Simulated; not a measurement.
# Ge2RuZn2, r2SCAN: a self-consistent calculation at fixed positions

Program: an electronic-structure code (development build), plane waves with its own PAW datasets. The cell is a known structure type with other elements put in, at an estimated volume. It was generated, and needn't be a real material.

## Input

Lengths are in Å, energies in eV and positions fractional. Keys for the starting density, mixing and convergence are left out.

```yaml
crystal:
  lattice:
    - [0.0, 3.9566167, 0.0]
    - [3.9566167, 0.0, 0.0]
    - [1.97830835, 1.97830835, -5.09849134]
  atoms:
    - { symbol: Ge, position: [0.386, 0.386, 0.228] }
    - { symbol: Ge, position: [0.614, 0.614, 0.772] }
    - { symbol: Ru, position: [0.0, 0.0, 0.0] }
    - { symbol: Zn, position: [0.75, 0.25, 0.5] }
    - { symbol: Zn, position: [0.25, 0.75, 0.5] }
kpoints:
  mp_grid: { grid: [5, 5, 4], shift: [0.0, 0.0, 0.0] }
magnetization:
  spin_polarized: false
scf:
  occupations: { method: tetrahedron }
  lower_state_search: "off"
hamiltonian:
  pseudopotentials: { kind: paw }
  xc: r2scan
basis:
  ecutwfc: 500
```

## Result

- Free energy: -21144.1730 eV per cell, -4228.8346 eV per atom (its zero depends on the PAW datasets)
- Valence electrons: 68
- k-points at the start of the run: 33
- Spin: not polarised

Electrons near each atom are the smooth valence density's integral over a sphere (radii in Å: Ge 1.40, Ru 1.40, Zn 1.40). The spheres may overlap, only waves up to 11 Å⁻¹ are summed, and the values aren't ionic charges.

| Atom | Electrons |
|---|---|
| Ge 1 | 13.24 |
| Ge 2 | 13.24 |
| Ru 3 | 14.74 |
| Zn 4 | 11.54 |
| Zn 5 | 11.54 |

Long-wave Fourier components of the smooth valence density, as its integral over the cell times exp(-iG·r), in electrons:

| h k l | d, Å | Re | Im |
|---|---|---|---|
| 0 0 1 | 5.098 | -4.17 | 0.00 |
| 0 1 0 | 3.689 | -4.85 | 0.00 |
| 0 1 1 | 3.689 | -4.85 | 0.00 |
| 1 0 0 | 3.689 | -4.85 | 0.00 |
| 1 0 1 | 3.689 | -4.85 | 0.00 |
| 1 1 1 | 2.798 | 11.5 | 0.00 |
| 1 -1 0 | 2.798 | 11.5 | 0.00 |
| 0 1 2 | 2.578 | 17.9 | 0.00 |
| 0 1 -1 | 2.578 | 17.9 | 0.00 |
| 1 0 2 | 2.578 | 17.9 | 0.00 |
| 1 0 -1 | 2.578 | 17.9 | 0.00 |
| 0 0 2 | 2.549 | 6.57 | 0.00 |
| 1 1 0 | 2.453 | 25.0 | 0.00 |
| 1 1 2 | 2.453 | 25.0 | 0.00 |

This state isn't known to be the ground state.
